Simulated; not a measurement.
# Se4Au2O10, r2SCAN: a self-consistent calculation at fixed positions

Program: an electronic-structure code (development build), plane waves with its own PAW datasets. The cell is a known structure type with other elements put in, at an estimated volume, with no exact symmetry. It was generated, and needn't be a real material.

## Input

Lengths are in Å, energies in eV and positions fractional. Keys for the starting density, mixing and convergence are left out.

```yaml
crystal:
  lattice:
    - [0.06100016, 5.56271291, 0.01633961]
    - [6.0624546, -2.71432515, 0.02991731]
    - [2.16797369, 0.00415138, -6.75005986]
  atoms:
    - { symbol: Se, position: [0.437068, 0.713286, 0.308943] }
    - { symbol: Se, position: [0.73511, 0.270646, 0.180618] }
    - { symbol: Se, position: [0.573086, 0.308252, 0.678659] }
    - { symbol: Se, position: [0.290983, 0.713974, 0.795655] }
    - { symbol: Au, position: [0.026006, 0.004291, 0.51841] }
    - { symbol: Au, position: [6.8e-05, 0.990022, 0.011276] }
    - { symbol: O, position: [0.636271, 0.73664, 0.511615] }
    - { symbol: O, position: [0.873972, 0.25726, 0.985599] }
    - { symbol: O, position: [0.330492, 0.250352, 0.488554] }
    - { symbol: O, position: [0.07404, 0.741603, 0.991998] }
    - { symbol: O, position: [0.450492, 0.015764, 0.22475] }
    - { symbol: O, position: [0.55616, 0.005873, 0.762049] }
    - { symbol: O, position: [0.640082, 0.756498, 0.119495] }
    - { symbol: O, position: [0.925981, 0.261652, 0.363081] }
    - { symbol: O, position: [0.363655, 0.263999, 0.860186] }
    - { symbol: O, position: [0.090784, 0.756675, 0.613841] }
kpoints:
  mp_grid: { grid: [4, 3, 3], shift: [0.0, 0.5, 0.5] }
magnetization:
  spin_polarized: false
scf:
  occupations: { method: fermi_dirac }
  lower_state_search: "off"
hamiltonian:
  pseudopotentials: { kind: paw }
  xc: r2scan
basis:
  ecutwfc: 500
```

## Result

- Free energy: -53903.2781 eV per cell, -3368.9549 eV per atom (its zero depends on the PAW datasets)
- Energy extrapolated to zero smearing: -53903.2216 eV per cell
- Valence electrons: 162
- k-points at the start of the run: 19
- Spin: not polarised

Electrons near each atom are the smooth valence density's integral over a sphere (radii in Å: Se 1.40, Au 1.40, O 0.95). The spheres may overlap, only waves up to 11 Å⁻¹ are summed, and the values aren't ionic charges.

| Atom | Electrons |
|---|---|
| Se 1 | 16.14 |
| Se 2 | 17.01 |
| Se 3 | 16.06 |
| Se 4 | 15.63 |
| Au 5 | 18.74 |
| Au 6 | 18.22 |
| O 7 | 5.65 |
| O 8 | 5.87 |
| O 9 | 5.81 |
| O 10 | 5.70 |
| O 11 | 5.78 |
| O 12 | 5.69 |
| O 13 | 5.87 |
| O 14 | 5.81 |
| O 15 | 5.85 |
| O 16 | 5.91 |

Long-wave Fourier components of the smooth valence density, as its integral over the cell times exp(-iG·r), in electrons:

| h k l | d, Å | Re | Im |
|---|---|---|---|
| 0 0 1 | 6.763 | 0.02 | 1.82 |
| 0 1 0 | 5.812 | 29.1 | 0.13 |
| 0 1 1 | 5.255 | 1.13 | -1.98 |
| 1 0 0 | 5.062 | -3.25 | -0.81 |
| 1 -1 0 | 4.973 | -2.03 | -0.60 |
| 1 0 1 | 4.321 | 29.1 | 5.21 |
| 1 -1 -1 | 4.289 | -35.6 | -0.52 |
| 0 1 -1 | 3.871 | 4.20 | 1.94 |
| 1 0 -1 | 3.829 | -8.29 | 7.31 |
| 1 -1 1 | 3.773 | 7.31 | 3.60 |
| 0 1 2 | 3.399 | 12.8 | -5.30 |
| 0 0 2 | 3.382 | 1.82 | -7.92 |
| 1 1 1 | 3.225 | -21.8 | 8.11 |
| 1 1 0 | 3.213 | 47.6 | -3.13 |

This state isn't known to be the ground state.
